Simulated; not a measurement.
# Tl2Br2, PBE0: a self-consistent calculation at fixed positions

Program: an electronic-structure code (development build), plane waves with its own PAW datasets. The cell is strained, with displaced atoms. It was generated, and needn't be a real material.

## Input

Lengths are in Å, energies in eV and positions fractional. Keys for the starting density, mixing and convergence are left out.

```yaml
crystal:
  lattice:
    - [4.025536, -0.070975, -4.019954]
    - [-0.05126, 3.981821, 0.019716]
    - [4.052008, -0.031544, 4.046426]
  atoms:
    - { symbol: Tl, position: [0.079137, 0.028963, 0.001309] }
    - { symbol: Tl, position: [0.658371, 0.873704, 0.521871] }
    - { symbol: Br, position: [0.013615, 0.466253, 0.452307] }
    - { symbol: Br, position: [0.489374, 0.505292, 0.060763] }
kpoints:
  mp_grid: { grid: [2, 3, 2], shift: [0, 0, 0] }
magnetization:
  spin_polarized: false
scf:
  occupations: { method: cold, width: 0.2056 }
hamiltonian:
  pseudopotentials: { kind: paw }
  xc: pbe0
basis:
  ecutwfc: 420
```

## Result

The hybrid ran on the mesh above. Its free energy and density were then corrected to a 3×5×3 mesh, by adding the change that a PBE run showed between the two meshes.

- Free energy: -28462.0914 eV per cell, -7115.5228 eV per atom (its zero depends on the PAW datasets)
- Valence electrons: 40
- k-points at the start of the run: 8
- Spin: not polarised

Electrons near each atom are the smooth valence density's integral over a sphere (radii in Å: Tl 1.40, Br 1.40). The spheres may overlap, only waves up to 11 Å⁻¹ are summed, and the values aren't ionic charges.

| Atom | Electrons |
|---|---|
| Tl 1 | 11.14 |
| Tl 2 | 11.22 |
| Br 3 | 6.15 |
| Br 4 | 6.08 |

Long-wave Fourier components of the smooth valence density, as its integral over the cell times exp(-iG·r), in electrons:

| h k l | d, Å | Re | Im |
|---|---|---|---|
| 0 0 1 | 5.726 | -0.05 | -2.33 |
| 1 0 0 | 5.688 | 3.41 | 2.99 |
| 1 0 1 | 4.038 | 3.13 | -11.9 |
| 1 0 -1 | 4.033 | 5.70 | -11.1 |
| 0 1 0 | 3.981 | 6.32 | 3.91 |
| 1 -1 0 | 3.300 | 8.90 | 6.41 |
| 0 1 -1 | 3.286 | 3.10 | -8.85 |
| 0 1 1 | 3.252 | 1.24 | -2.94 |
| 1 1 0 | 3.224 | -1.46 | -3.43 |
| 1 -1 1 | 2.872 | 9.20 | -8.99 |
| 0 0 2 | 2.863 | 17.0 | -2.23 |
| 1 -1 -1 | 2.847 | 10.3 | -8.74 |
| 2 0 0 | 2.844 | 6.11 | -11.5 |
| 1 1 -1 | 2.819 | 16.4 | -3.82 |

This state isn't known to be the ground state.
